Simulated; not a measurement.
# TeP, a composed functional: a self-consistent calculation at fixed positions

Program: an electronic-structure code (development build), plane waves with its own PAW datasets. The cell is a known structure type with other elements put in, then strained and with its atoms displaced. It was generated, and needn't be a real material.

## Input

Lengths are in Å, energies in eV and positions fractional. Keys for the starting density, mixing and convergence are left out.

```yaml
crystal:
  lattice:
    - [0.024887, 3.067974, 3.079498]
    - [3.104119, 0.017187, 3.087199]
    - [3.127019, 3.098574, -0.005712]
  atoms:
    - { symbol: Te, position: [0.500944, 0.49994, 0.540646] }
    - { symbol: P, position: [0.105344, 0.943247, 0.955692] }
kpoints:
  mp_grid: { grid: [5, 5, 5], shift: [0.0, 0.5, 0.5] }
magnetization:
  spin_polarized: false
scf:
  occupations: { method: fermi_dirac }
  lower_state_search: "off"
hamiltonian:
  pseudopotentials: { kind: paw }
  xc: { exchange: r2scan, correlation: pbesol }
basis:
  ecutwfc: 500
```

## Result

- Free energy: -7764.6562 eV per cell, -3882.3281 eV per atom (its zero depends on the PAW datasets)
- Energy extrapolated to zero smearing: -7764.6322 eV per cell
- Valence electrons: 21
- k-points at the start of the run: 63
- Spin: not polarised

Electrons near each atom are the smooth valence density's integral over a sphere (radii in Å: Te 1.40, P 1.39). The spheres may overlap, only waves up to 11 Å⁻¹ are summed, and the values aren't ionic charges.

| Atom | Electrons |
|---|---|
| Te 1 | 13.88 |
| P 2 | 4.04 |

Long-wave Fourier components of the smooth valence density, as its integral over the cell times exp(-iG·r), in electrons:

| h k l | d, Å | Re | Im |
|---|---|---|---|
| 0 0 1 | 3.588 | -8.07 | 3.34 |
| 1 1 1 | 3.579 | -7.96 | 2.69 |
| 0 1 0 | 3.553 | -8.44 | 0.81 |
| 1 0 0 | 3.541 | -8.76 | -1.34 |
| 0 1 1 | 3.103 | 10.8 | -1.31 |
| 1 1 0 | 3.086 | 11.2 | -0.59 |
| 1 0 1 | 3.074 | 10.8 | -3.10 |
| 1 1 2 | 2.201 | 6.43 | -3.20 |
| 1 2 1 | 2.189 | 7.05 | -1.55 |
| 1 0 -1 | 2.187 | 6.79 | 1.24 |
| 0 1 -1 | 2.183 | 6.96 | 1.73 |
| 2 1 1 | 2.173 | 6.76 | -2.06 |
| 1 -1 0 | 2.167 | 6.88 | -0.46 |
| 0 1 2 | 1.877 | -4.69 | 2.71 |

This state isn't known to be the ground state.
